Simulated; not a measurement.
# S3CoNa2Fe2, PBE: a self-consistent calculation at fixed positions

Program: an electronic-structure code (development build), plane waves with its own PAW datasets. The cell is a crystal's, with a point defect. It was generated, and needn't be a real material.

## Input

Lengths are in Å, energies in eV and positions fractional. Keys for the starting density, mixing and convergence are left out.

```yaml
crystal:
  lattice:
    - [-0.031744, -0.088241, 5.410767]
    - [6.314929, -0.102404, -0.03674]
    - [3.084614, 5.302463, -2.81224]
  atoms:
    - { symbol: S, position: [0.839594, 0.112013, 0.191861] }
    - { symbol: Co, position: [0.632981, 0.898623, 0.763868] }
    - { symbol: S, position: [0.151786, 0.311323, 0.779107] }
    - { symbol: S, position: [0.39933, 0.659959, 0.247947] }
    - { symbol: Na, position: [0.314968, 0.728651, 0.562556] }
    - { symbol: Na, position: [0.695905, 0.291002, 0.395653] }
    - { symbol: Fe, position: [0.034864, 0.9628, 0.021219] }
    - { symbol: Fe, position: [0.534076, 0.975457, 0.048568] }
kpoints:
  mp_grid: { grid: [4, 3, 4], shift: [0.5, 0.0, 0.5] }
magnetization:
  spin_polarized: false
scf:
  occupations: { method: fermi_dirac }
hamiltonian:
  pseudopotentials: { kind: paw }
  xc: pbe
total_charge: -1
basis:
  ecutwfc: 420
```

## Result

- Free energy: -19758.2075 eV per cell, -2469.7759 eV per atom (its zero depends on the PAW datasets)
- Energy extrapolated to zero smearing: -19757.9594 eV per cell
- Valence electrons: 86
- k-points at the start of the run: 24
- Spin: not polarised

Electrons near each atom are the smooth valence density's integral over a sphere (radii in Å: S 1.32, Co 1.39, Na 1.40, Fe 1.40). The spheres may overlap, only waves up to 11 Å⁻¹ are summed, and the values aren't ionic charges.

| Atom | Electrons |
|---|---|
| S 1 | 5.71 |
| Co 2 | 16.43 |
| S 3 | 5.33 |
| S 4 | 5.56 |
| Na 5 | 8.50 |
| Na 6 | 8.54 |
| Fe 7 | 15.93 |
| Fe 8 | 16.35 |

Long-wave Fourier components of the smooth valence density, as its integral over the cell times exp(-iG·r), in electrons:

| h k l | d, Å | Re | Im |
|---|---|---|---|
| 0 1 0 | 5.506 | 36.6 | 11.3 |
| 0 1 1 | 5.347 | 21.5 | 7.71 |
| 0 0 1 | 5.305 | 18.0 | 2.92 |
| 1 0 -1 | 4.885 | 4.77 | 5.68 |
| 1 0 0 | 4.755 | -14.2 | 8.78 |
| 1 -1 -1 | 4.133 | 24.1 | -2.96 |
| 1 1 0 | 4.082 | 3.92 | 1.36 |
| 1 1 -1 | 3.310 | -10.9 | 23.7 |
| 1 -1 -2 | 3.266 | -10.2 | -23.3 |
| 1 -1 0 | 3.254 | -12.2 | 20.4 |
| 1 1 1 | 3.165 | -12.6 | -17.8 |
| 0 2 1 | 3.156 | 16.9 | 7.00 |
| 0 1 -1 | 3.130 | 35.8 | -1.42 |
| 0 1 2 | 3.043 | 20.7 | -9.46 |

This state isn't known to be the ground state.
